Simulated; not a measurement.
# Ni2LaSi2H, r2SCAN +U: a self-consistent calculation at fixed positions

Program: an electronic-structure code (development build), plane waves with its own PAW datasets. The cell is a crystal's, with a point defect. It was generated, and needn't be a real material.

## Input

Lengths are in Å, energies in eV and positions fractional. Keys for the starting density, mixing and convergence are left out.

```yaml
crystal:
  lattice:
    - [0.003077, 4.236705, 0.004109]
    - [4.192948, 0.003077, -0.020264]
    - [2.12196, 2.115035, -4.87276]
  atoms:
    - { symbol: Ni, position: [0.759787, 0.2612, 0.506966] }
    - { symbol: Ni, position: [0.263438, 0.751841, 0.481545] }
    - { symbol: La, position: [0.997743, 0.004776, 0.005765] }
    - { symbol: Si, position: [0.377285, 0.386534, 0.253758] }
    - { symbol: Si, position: [0.627701, 0.62383, 0.742619] }
    - { symbol: H, position: [0.352935, 0.174372, 0.53291] }
kpoints:
  mp_grid: { grid: [5, 5, 4], shift: [0.0, 0.5, 0.0] }
magnetization:
  spin_polarized: false
scf:
  occupations: { method: fermi_dirac }
  lower_state_search: "off"
hamiltonian:
  pseudopotentials: { kind: paw }
  xc: r2scan
  hubbard:
    projectors: all-electron-ortho-atomic
    sites: [{ species: Ni, l: d, u_eff: 1.76 }]
basis:
  ecutwfc: 500
```

## Result

- Free energy: -19250.3062 eV per cell, -3208.3844 eV per atom (its zero depends on the PAW datasets)
- Energy extrapolated to zero smearing: -19250.2654 eV per cell
- Valence electrons: 56
- k-points at the start of the run: 51
- Spin: not polarised

Electrons near each atom are the smooth valence density's integral over a sphere (radii in Å: Ni 1.38, La 1.40, Si 1.40, H 0.66). The spheres may overlap, only waves up to 11 Å⁻¹ are summed, and the values aren't ionic charges.

| Atom | Electrons |
|---|---|
| Ni 1 | 17.94 |
| Ni 2 | 17.87 |
| La 3 | 8.22 |
| Si 4 | 3.89 |
| Si 5 | 3.52 |
| H 6 | 0.77 |

Eigenvalues of the Hubbard occupation matrices (for one spin):

- Ni 1 3d: 0.83 0.89 0.90 0.91 0.94
- Ni 2 3d: 0.86 0.88 0.89 0.91 0.93

Long-wave Fourier components of the smooth valence density, as the integral over the cell of the density times exp(-iG·r), in electrons:

| h k l | d, Å | Re | Im |
|---|---|---|---|
| 0 0 1 | 4.864 | -25.8 | -1.26 |
| 1 0 0 | 3.887 | 2.30 | -0.46 |
| 1 0 1 | 3.882 | 1.63 | 0.47 |
| 0 1 1 | 3.864 | 6.41 | 0.38 |
| 0 1 0 | 3.837 | 2.38 | -0.71 |
| 1 1 1 | 2.982 | -20.6 | 1.60 |
| 1 -1 0 | 2.978 | -21.0 | 0.50 |
| 1 0 -1 | 2.578 | 6.38 | 0.39 |
| 0 1 2 | 2.577 | -0.85 | -1.03 |
| 1 0 2 | 2.573 | 7.09 | -0.42 |
| 0 1 -1 | 2.553 | 2.06 | 0.50 |
| 1 -1 -1 | 2.549 | 27.2 | -1.00 |
| 1 1 2 | 2.549 | 26.8 | -0.97 |
| 1 1 0 | 2.536 | 27.1 | -2.77 |

This state isn't known to be the ground state. Spin polarisation was switched off, and a magnetic state may lie much lower.
